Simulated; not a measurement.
# Ni2CeCl6, PBE: a self-consistent calculation at fixed positions

Program: an electronic-structure code (development build), plane waves with its own PAW datasets. The cell is disordered. It was generated, and needn't be a real material.

## Input

Lengths are in Å, energies in eV and positions fractional. Keys for the starting density, mixing and convergence are left out.

```yaml
crystal:
  lattice:
    - [5.94301, -0.16367, -1.453454]
    - [-0.578027, 6.118066, -0.713536]
    - [0.779154, 0.30622, 7.140481]
  atoms:
    - { symbol: Ni, position: [0.879665, 0.239614, 0.390509] }
    - { symbol: Ni, position: [0.174388, 0.859762, 0.302145] }
    - { symbol: Ce, position: [0.074327, 0.687577, 0.772906] }
    - { symbol: Cl, position: [0.663075, 0.764656, 0.391633] }
    - { symbol: Cl, position: [0.622948, 0.545329, 0.024638] }
    - { symbol: Cl, position: [0.364469, 0.213668, 0.773685] }
    - { symbol: Cl, position: [0.365288, 0.399035, 0.428091] }
    - { symbol: Cl, position: [0.534247, 0.98665, 0.075095] }
    - { symbol: Cl, position: [0.008219, 0.203761, 0.00408] }
kpoints:
  mp_grid: { grid: [3, 3, 3], shift: [0.0, 0.0, 0.0] }
magnetization:
  spin_polarized: false
scf:
  occupations: { method: fermi_dirac }
  lower_state_search: "off"
hamiltonian:
  pseudopotentials: { kind: paw }
  xc: pbe
basis:
  ecutwfc: 420
```

## Result

- Free energy: -24729.3064 eV per cell, -2747.7007 eV per atom (its zero depends on the PAW datasets)
- Energy extrapolated to zero smearing: -24728.8243 eV per cell
- Valence electrons: 90
- k-points at the start of the run: 14
- Spin: not polarised

Electrons near each atom are the smooth valence density's integral over a sphere (radii in Å: Ni 1.38, Ce 1.40, Cl 1.28). The spheres may overlap, only waves up to 11 Å⁻¹ are summed, and the values aren't ionic charges.

| Atom | Electrons |
|---|---|
| Ni 1 | 16.71 |
| Ni 2 | 16.73 |
| Ce 3 | 9.04 |
| Cl 4 | 6.06 |
| Cl 5 | 6.06 |
| Cl 6 | 6.03 |
| Cl 7 | 6.03 |
| Cl 8 | 6.03 |
| Cl 9 | 6.08 |

Long-wave Fourier components of the smooth valence density, as its integral over the cell times exp(-iG·r), in electrons:

| h k l | d, Å | Re | Im |
|---|---|---|---|
| 0 0 1 | 7.094 | -8.62 | -21.8 |
| 0 1 0 | 6.133 | 7.27 | -2.64 |
| 1 0 0 | 6.035 | 12.3 | -6.04 |
| 1 0 -1 | 4.952 | -11.8 | 4.41 |
| 0 1 -1 | 4.876 | -1.61 | 15.8 |
| 1 -1 0 | 4.539 | -7.75 | -3.05 |
| 0 1 1 | 4.435 | 2.37 | -7.73 |
| 1 0 1 | 4.308 | -5.77 | -5.70 |
| 1 1 0 | 4.098 | 16.9 | -10.3 |
| 1 -1 -1 | 3.885 | -1.01 | -11.7 |
| 1 1 -1 | 3.822 | 5.97 | 19.6 |
| 1 -1 1 | 3.765 | 8.11 | 1.43 |
| 0 0 2 | 3.547 | -3.72 | 28.4 |
| 1 1 1 | 3.327 | -26.8 | -18.9 |

This state isn't known to be the ground state.
